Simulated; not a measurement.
# TlLu3, PBE: a self-consistent calculation at fixed positions

Program: an electronic-structure code (development build), plane waves with its own PAW datasets. The cell is a known structure type with other elements put in, then strained and with its atoms displaced. It was generated, and needn't be a real material.

## Input

Lengths are in Å, energies in eV and positions fractional. Keys for the starting density, mixing and convergence are left out.

```yaml
crystal:
  lattice:
    - [4.826786, -0.040857, -0.02711]
    - [-0.040857, 4.762613, -0.06958]
    - [-0.02711, -0.06958, 4.66995]
  atoms:
    - { symbol: Tl, position: [0.954477, 0.031593, 0.030819] }
    - { symbol: Lu, position: [0.920767, 0.503858, 0.527065] }
    - { symbol: Lu, position: [0.42018, 0.074282, 0.554656] }
    - { symbol: Lu, position: [0.460316, 0.53543, 0.981755] }
kpoints:
  mp_grid: { grid: [4, 4, 4], shift: [0.5, 0.5, 0.5] }
magnetization:
  spin_polarized: false
scf:
  occupations: { method: fermi_dirac }
  lower_state_search: "off"
hamiltonian:
  pseudopotentials: { kind: paw }
  xc: pbe
basis:
  ecutwfc: 420
```

## Result

- Free energy: -55641.4358 eV per cell, -13910.3590 eV per atom (its zero depends on the PAW datasets)
- Energy extrapolated to zero smearing: -55641.3567 eV per cell
- Valence electrons: 88
- k-points at the start of the run: 32
- Spin: not polarised

Electrons near each atom are the smooth valence density's integral over a sphere (radii in Å: Tl 1.40, Lu 1.40). The spheres may overlap, only waves up to 11 Å⁻¹ are summed, and the values aren't ionic charges.

| Atom | Electrons |
|---|---|
| Tl 1 | 11.41 |
| Lu 2 | 22.91 |
| Lu 3 | 22.93 |
| Lu 4 | 22.92 |

Long-wave Fourier components of the smooth valence density, as its integral over the cell times exp(-iG·r), in electrons:

| h k l | d, Å | Re | Im |
|---|---|---|---|
| 1 0 0 | 4.826 | -10.8 | -2.44 |
| 0 1 0 | 4.761 | -13.0 | -6.32 |
| 0 0 1 | 4.668 | -9.87 | 11.1 |
| 1 -1 0 | 3.419 | -2.92 | -12.3 |
| 0 1 -1 | 3.384 | -9.47 | 11.0 |
| 1 0 -1 | 3.375 | -13.3 | 3.55 |
| 1 1 0 | 3.360 | -8.38 | -7.74 |
| 1 0 1 | 3.336 | -8.48 | -8.75 |
| 0 1 1 | 3.285 | -5.52 | 8.55 |
| 1 -1 1 | 2.775 | 48.2 | 26.0 |
| 1 1 -1 | 2.766 | 50.4 | 16.1 |
| 1 -1 -1 | 2.741 | 36.6 | 35.5 |
| 1 1 1 | 2.690 | 52.3 | 1.55 |
| 2 0 0 | 2.413 | 33.4 | 34.8 |

This state isn't known to be the ground state.
